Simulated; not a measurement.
# SbCl6Rb2, PBE: a self-consistent calculation at fixed positions

Program: an electronic-structure code (development build), plane waves with its own PAW datasets. The cell is disordered. It was generated, and needn't be a real material.

## Input

Lengths are in Å, energies in eV and positions fractional. Keys for the starting density, mixing and convergence are left out.

```yaml
crystal:
  lattice:
    - [5.748131, -1.96015, -0.299936]
    - [1.995787, 6.591659, 0.174341]
    - [0.252159, -0.988003, 6.898717]
  atoms:
    - { symbol: Sb, position: [0.8696, 0.148915, 0.876634] }
    - { symbol: Cl, position: [0.464987, 0.972426, 0.719111] }
    - { symbol: Cl, position: [0.363025, 0.948437, 0.368506] }
    - { symbol: Cl, position: [0.568921, 0.871394, 0.042603] }
    - { symbol: Cl, position: [0.517277, 0.585917, 0.754108] }
    - { symbol: Cl, position: [0.108271, 0.786091, 0.852719] }
    - { symbol: Cl, position: [0.129605, 0.422727, 0.670538] }
    - { symbol: Rb, position: [0.352972, 0.362218, 0.147401] }
    - { symbol: Rb, position: [0.861729, 0.733556, 0.406654] }
kpoints:
  mp_grid: { grid: [3, 3, 3], shift: [0.0, 0.0, 0.0] }
magnetization:
  spin_polarized: false
scf:
  occupations: { method: fermi_dirac, width: 0.0323 }
  lower_state_search: "off"
hamiltonian:
  pseudopotentials: { kind: paw }
  xc: pbe
total_charge: 1
basis:
  ecutwfc: 420
```

## Result

- Free energy: -19503.3025 eV per cell, -2167.0336 eV per atom (its zero depends on the PAW datasets)
- Energy extrapolated to zero smearing: -19503.2995 eV per cell
- Valence electrons: 74
- k-points at the start of the run: 14
- Spin: not polarised

Electrons near each atom are the smooth valence density's integral over a sphere (radii in Å: Sb 1.40, Cl 1.28, Rb 1.40). The spheres may overlap, only waves up to 11 Å⁻¹ are summed, and the values aren't ionic charges.

| Atom | Electrons |
|---|---|
| Sb 1 | 12.62 |
| Cl 2 | 6.02 |
| Cl 3 | 6.05 |
| Cl 4 | 6.06 |
| Cl 5 | 6.09 |
| Cl 6 | 6.05 |
| Cl 7 | 6.05 |
| Rb 8 | 7.42 |
| Rb 9 | 7.43 |

Long-wave Fourier components of the smooth valence density, as its integral over the cell times exp(-iG·r), in electrons:

| h k l | d, Å | Re | Im |
|---|---|---|---|
| 0 0 1 | 6.936 | 9.01 | 15.7 |
| 0 1 0 | 6.851 | 8.92 | 5.01 |
| 1 0 0 | 6.074 | -3.30 | -1.71 |
| 0 1 -1 | 5.135 | 2.21 | -8.98 |
| 0 1 1 | 4.649 | 7.82 | -6.98 |
| 1 0 1 | 4.634 | -3.71 | 10.2 |
| 1 -1 0 | 4.621 | -1.79 | 11.5 |
| 1 0 -1 | 4.508 | 2.44 | -2.20 |
| 1 1 0 | 4.473 | -3.28 | 1.17 |
| 1 -1 1 | 4.012 | -11.7 | 4.73 |
| 1 1 -1 | 3.837 | 8.54 | -9.22 |
| 1 -1 -1 | 3.699 | 11.8 | 18.6 |
| 1 1 1 | 3.685 | 16.3 | 13.5 |
| 0 0 2 | 3.468 | -7.28 | 10.7 |

This state isn't known to be the ground state.
